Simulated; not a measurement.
# Zn2CaIn2, r2SCAN: a self-consistent calculation at fixed positions

Program: an electronic-structure code (development build), plane waves with its own PAW datasets. The cell is a known structure type with other elements put in, at an estimated volume, with no exact symmetry. It was generated, and needn't be a real material.

## Input

Lengths are in Å, energies in eV and positions fractional. Keys for the starting density, mixing and convergence are left out.

```yaml
crystal:
  lattice:
    - [4.4090814, -0.04453394, 0.0068867]
    - [-2.24310744, 3.83697158, -0.0080092]
    - [0.01157464, -0.00886036, 7.46124927]
  atoms:
    - { symbol: Zn, position: [0.36581, 0.682999, 0.645059] }
    - { symbol: Zn, position: [0.683572, 0.33653, 0.297418] }
    - { symbol: Ca, position: [0.996269, 0.956123, 0.982925] }
    - { symbol: In, position: [0.280557, 0.553039, 0.260889] }
    - { symbol: In, position: [0.748323, 0.359326, 0.763114] }
kpoints:
  mp_grid: { grid: [5, 5, 3], shift: [0.0, 0.0, 0.0] }
magnetization:
  spin_polarized: false
scf:
  occupations: { method: fermi_dirac }
  lower_state_search: "off"
hamiltonian:
  pseudopotentials: { kind: paw }
  xc: r2scan
basis:
  ecutwfc: 500
```

## Result

- Free energy: -19695.8890 eV per cell, -3939.1778 eV per atom (its zero depends on the PAW datasets)
- Energy extrapolated to zero smearing: -19695.8468 eV per cell
- Valence electrons: 60
- k-points at the start of the run: 38
- Spin: not polarised

Electrons near each atom are the smooth valence density's integral over a sphere (radii in Å: Zn 1.40, Ca 1.40, In 1.40). The spheres may overlap, only waves up to 11 Å⁻¹ are summed, and the values aren't ionic charges.

| Atom | Electrons |
|---|---|
| Zn 1 | 11.18 |
| Zn 2 | 11.39 |
| Ca 3 | 8.45 |
| In 4 | 11.68 |
| In 5 | 11.60 |

Long-wave Fourier components of the smooth valence density, as its integral over the cell times exp(-iG·r), in electrons:

| h k l | d, Å | Re | Im |
|---|---|---|---|
| 0 0 1 | 7.461 | -1.27 | -0.93 |
| 1 -1 0 | 3.851 | -11.1 | 2.38 |
| 0 1 0 | 3.814 | -16.7 | -1.67 |
| 1 0 0 | 3.784 | -5.21 | 1.89 |
| 0 0 2 | 3.731 | -21.5 | 0.28 |
| 1 -1 1 | 3.427 | 9.44 | -8.01 |
| 1 -1 -1 | 3.417 | 8.92 | -2.82 |
| 0 1 -1 | 3.399 | 14.4 | -6.66 |
| 0 1 1 | 3.393 | 4.56 | 2.93 |
| 1 0 1 | 3.377 | 7.49 | 4.01 |
| 1 0 -1 | 3.373 | 14.1 | 2.20 |
| 1 -1 2 | 2.685 | 26.1 | 0.61 |
| 1 -1 -2 | 2.674 | 4.74 | -0.68 |
| 0 1 -2 | 2.670 | 8.52 | 7.77 |

This state isn't known to be the ground state.
